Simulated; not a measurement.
# Ge4Zr4Se4, r2SCAN: a self-consistent calculation at fixed positions

Program: an electronic-structure code (development build), plane waves with its own PAW datasets. The cell is strained, with displaced atoms. It was generated, and needn't be a real material.

## Input

Lengths are in Å, energies in eV and positions fractional. Keys for the starting density, mixing and convergence are left out.

```yaml
crystal:
  lattice:
    - [7.50537, -0.003574, 0.009889]
    - [-0.001787, 3.78884, 0.00071]
    - [0.011041, 0.001586, 8.415106]
  atoms:
    - { symbol: Ge, position: [0.012019, 0.999363, 0.987158] }
    - { symbol: Ge, position: [0.490648, 0.012023, 0.99629] }
    - { symbol: Ge, position: [0.2577, 0.526557, 0.993969] }
    - { symbol: Ge, position: [0.757266, 0.507061, 0.991628] }
    - { symbol: Zr, position: [0.009846, 0.473511, 0.269478] }
    - { symbol: Zr, position: [0.508139, 0.516938, 0.273788] }
    - { symbol: Zr, position: [0.247376, 0.992379, 0.740089] }
    - { symbol: Zr, position: [0.74759, 0.995306, 0.720407] }
    - { symbol: Se, position: [0.007663, 0.504678, 0.623845] }
    - { symbol: Se, position: [0.496047, 0.522269, 0.608194] }
    - { symbol: Se, position: [0.259922, 0.024389, 0.380139] }
    - { symbol: Se, position: [0.760672, 0.010927, 0.366221] }
kpoints:
  mp_grid: { grid: [3, 5, 2], shift: [0.0, 0.0, 0.5] }
magnetization:
  spin_polarized: false
scf:
  occupations: { method: fermi_dirac }
  lower_state_search: "off"
hamiltonian:
  pseudopotentials: { kind: paw }
  xc: r2scan
basis:
  ecutwfc: 500
```

## Result

- Free energy: -55917.6895 eV per cell, -4659.8075 eV per atom (its zero depends on the PAW datasets)
- Energy extrapolated to zero smearing: -55917.6333 eV per cell
- Valence electrons: 168
- k-points at the start of the run: 15
- Spin: not polarised

Electrons near each atom are the smooth valence density's integral over a sphere (radii in Å: Ge 1.40, Zr 1.40, Se 1.40). The spheres may overlap, only waves up to 11 Å⁻¹ are summed, and the values aren't ionic charges.

| Atom | Electrons |
|---|---|
| Ge 1 | 13.11 |
| Ge 2 | 13.09 |
| Ge 3 | 13.21 |
| Ge 4 | 13.00 |
| Zr 5 | 9.89 |
| Zr 6 | 9.92 |
| Zr 7 | 9.96 |
| Zr 8 | 9.86 |
| Se 9 | 15.17 |
| Se 10 | 15.22 |
| Se 11 | 15.23 |
| Se 12 | 15.22 |

Long-wave Fourier components of the smooth valence density, as its integral over the cell times exp(-iG·r), in electrons:

| h k l | d, Å | Re | Im |
|---|---|---|---|
| 0 0 1 | 8.415 | 3.66 | 1.09 |
| 1 0 0 | 7.505 | 0.01 | -2.96 |
| 1 0 1 | 5.609 | 2.65 | 0.46 |
| 1 0 -1 | 5.594 | -0.38 | -2.79 |
| 0 0 2 | 4.207 | 16.6 | 4.98 |
| 0 1 0 | 3.789 | 0.25 | 1.00 |
| 2 0 0 | 3.753 | -0.09 | 2.15 |
| 1 0 2 | 3.674 | -2.05 | -2.47 |
| 1 0 -2 | 3.666 | -3.55 | -3.80 |
| 0 1 1 | 3.455 | -2.78 | -3.87 |
| 0 1 -1 | 3.454 | 5.60 | 7.38 |
| 2 0 1 | 3.431 | 0.08 | 5.99 |
| 2 0 -1 | 3.424 | -3.03 | -5.86 |
| 1 -1 0 | 3.384 | -0.21 | 1.79 |

This state isn't known to be the ground state.
